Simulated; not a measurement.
# KLi5Si4, r2SCAN: a self-consistent calculation at fixed positions

Program: an electronic-structure code (development build), plane waves with its own PAW datasets. The cell is a known structure type with other elements put in, at an estimated volume. It was generated, and needn't be a real material.

## Input

Lengths are in Å, energies in eV and positions fractional. Keys for the starting density, mixing and convergence are left out.

```yaml
crystal:
  lattice:
    - [4.490176, 0.0, 0.0]
    - [-2.245088, 3.888607, 0.0]
    - [-2.245088, 1.296202, 10.079854]
  atoms:
    - { symbol: K, position: [0.499, 0.501, 0.497] }
    - { symbol: Li, position: [0.591, 0.409, 0.773] }
    - { symbol: Li, position: [0.939, 0.061, 0.817] }
    - { symbol: Si, position: [0.7673, 0.2327, 0.3019] }
    - { symbol: Si, position: [0.6785, 0.3215, 0.0355] }
    - { symbol: Li, position: [0.855, 0.145, 0.565] }
    - { symbol: Si, position: [0.2213, 0.7787, 0.6639] }
    - { symbol: Li, position: [0.06, 0.94, 0.18] }
    - { symbol: Si, position: [0.3137, 0.6863, 0.9411] }
    - { symbol: Li, position: [0.138, 0.862, 0.414] }
kpoints:
  mp_grid: { grid: [5, 5, 2], shift: [0.5, 0.5, 0.5] }
magnetization:
  spin_polarized: false
scf:
  occupations: { method: fermi_dirac }
  lower_state_search: "off"
hamiltonian:
  pseudopotentials: { kind: paw }
  xc: r2scan
basis:
  ecutwfc: 500
```

## Result

- Free energy: -5122.8622 eV per cell, -512.2862 eV per atom (its zero depends on the PAW datasets)
- Energy extrapolated to zero smearing: -5122.8136 eV per cell
- Valence electrons: 40
- k-points at the start of the run: 15
- Spin: not polarised

Electrons near each atom are the smooth valence density's integral over a sphere (radii in Å: K 1.40, Li 1.40, Si 1.40). The spheres may overlap, only waves up to 11 Å⁻¹ are summed, and the values aren't ionic charges.

| Atom | Electrons |
|---|---|
| K 1 | 8.05 |
| Li 2 | 2.74 |
| Li 3 | 2.63 |
| Si 4 | 3.07 |
| Si 5 | 2.99 |
| Li 6 | 2.83 |
| Si 7 | 3.22 |
| Li 8 | 2.57 |
| Si 9 | 2.96 |
| Li 10 | 2.86 |

Long-wave Fourier components of the smooth valence density, as its integral over the cell times exp(-iG·r), in electrons:

| h k l | d, Å | Re | Im |
|---|---|---|---|
| 0 0 1 | 10.080 | -6.89 | 2.46 |
| 0 0 2 | 5.040 | 5.02 | 1.10 |
| 0 1 0 | 3.857 | -2.24 | -1.08 |
| 1 0 0 | 3.857 | -2.24 | 1.08 |
| 1 -1 -1 | 3.857 | -2.28 | -1.08 |
| 1 0 -1 | 3.766 | 3.21 | 2.19 |
| 1 -1 0 | 3.766 | 3.16 | -2.20 |
| 0 1 1 | 3.766 | 3.21 | -2.19 |
| 1 0 1 | 3.458 | 2.99 | -1.28 |
| 1 -1 -2 | 3.458 | 2.97 | 1.28 |
| 0 1 -1 | 3.458 | 2.99 | 1.28 |
| 0 0 3 | 3.360 | -5.96 | -0.92 |
| 1 0 -2 | 3.271 | -6.20 | -0.23 |
| 1 -1 1 | 3.271 | -6.24 | 0.22 |

This state isn't known to be the ground state.
